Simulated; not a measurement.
# B3La3Pt6, revPBE: a self-consistent calculation at fixed positions

Program: an electronic-structure code (development build), plane waves with its own PAW datasets. The cell is strained, with displaced atoms. It was generated, and needn't be a real material.

## Input

Lengths are in Å, energies in eV and positions fractional. Keys for the starting density, mixing and convergence are left out.

```yaml
crystal:
  lattice:
    - [5.354736, -0.037782, 0.083667]
    - [-2.710088, 4.627768, 0.031376]
    - [0.11966, 0.120901, 7.974146]
  atoms:
    - { symbol: B, position: [0.492964, 0.04956, 0.500722] }
    - { symbol: B, position: [0.503602, 0.509964, 0.846459] }
    - { symbol: B, position: [0.98949, 0.485172, 0.157276] }
    - { symbol: La, position: [0.522525, 0.014595, 0.017964] }
    - { symbol: La, position: [0.47573, 0.480309, 0.329938] }
    - { symbol: La, position: [0.998332, 0.492602, 0.662973] }
    - { symbol: Pt, position: [0.143735, 0.302537, 0.996835] }
    - { symbol: Pt, position: [0.8416, 0.142515, 0.325702] }
    - { symbol: Pt, position: [0.712648, 0.832631, 0.654329] }
    - { symbol: Pt, position: [0.861691, 0.697651, 0.979626] }
    - { symbol: Pt, position: [0.16636, 0.871005, 0.324362] }
    - { symbol: Pt, position: [0.280982, 0.158246, 0.671908] }
kpoints:
  mp_grid: { grid: [4, 4, 3], shift: [0.0, 0.0, 0.5] }
magnetization:
  spin_polarized: false
scf:
  occupations: { method: fermi_dirac }
  lower_state_search: "off"
hamiltonian:
  pseudopotentials: { kind: paw }
  xc: revpbe
basis:
  ecutwfc: 420
```

## Result

- Free energy: -94446.7021 eV per cell, -7870.5585 eV per atom (its zero depends on the PAW datasets)
- Energy extrapolated to zero smearing: -94446.6379 eV per cell
- Valence electrons: 150
- k-points at the start of the run: 26
- Spin: not polarised

Electrons near each atom are the smooth valence density's integral over a sphere (radii in Å: B 1.15, La 1.40, Pt 1.40). The spheres may overlap, only waves up to 11 Å⁻¹ are summed, and the values aren't ionic charges.

| Atom | Electrons |
|---|---|
| B 1 | 3.16 |
| B 2 | 3.38 |
| B 3 | 3.28 |
| La 4 | 8.41 |
| La 5 | 8.40 |
| La 6 | 8.38 |
| Pt 7 | 17.42 |
| Pt 8 | 17.32 |
| Pt 9 | 17.19 |
| Pt 10 | 17.30 |
| Pt 11 | 17.23 |
| Pt 12 | 17.31 |

Long-wave Fourier components of the smooth valence density, as the integral over the cell of the density times exp(-iG·r), in electrons:

| h k l | d, Å | Re | Im |
|---|---|---|---|
| 0 0 1 | 7.968 | 1.02 | -0.07 |
| 1 -1 0 | 4.658 | 18.5 | -0.42 |
| 0 1 0 | 4.607 | 15.4 | -2.89 |
| 1 0 0 | 4.599 | 18.1 | -0.71 |
| 1 0 1 | 4.058 | 7.94 | -8.32 |
| 0 1 1 | 4.044 | -18.5 | -5.44 |
| 1 -1 1 | 4.041 | 5.49 | 18.2 |
| 1 -1 -1 | 4.002 | 2.06 | -18.3 |
| 0 0 2 | 3.984 | -1.31 | 0.34 |
| 0 1 -1 | 3.935 | -13.5 | 4.49 |
| 1 0 -1 | 3.912 | 10.5 | 8.27 |
| 1 0 2 | 3.076 | 4.01 | 9.56 |
| 0 1 2 | 3.061 | -10.9 | 0.94 |
| 1 -1 2 | 3.045 | 5.20 | -5.64 |

This state isn't known to be the ground state.
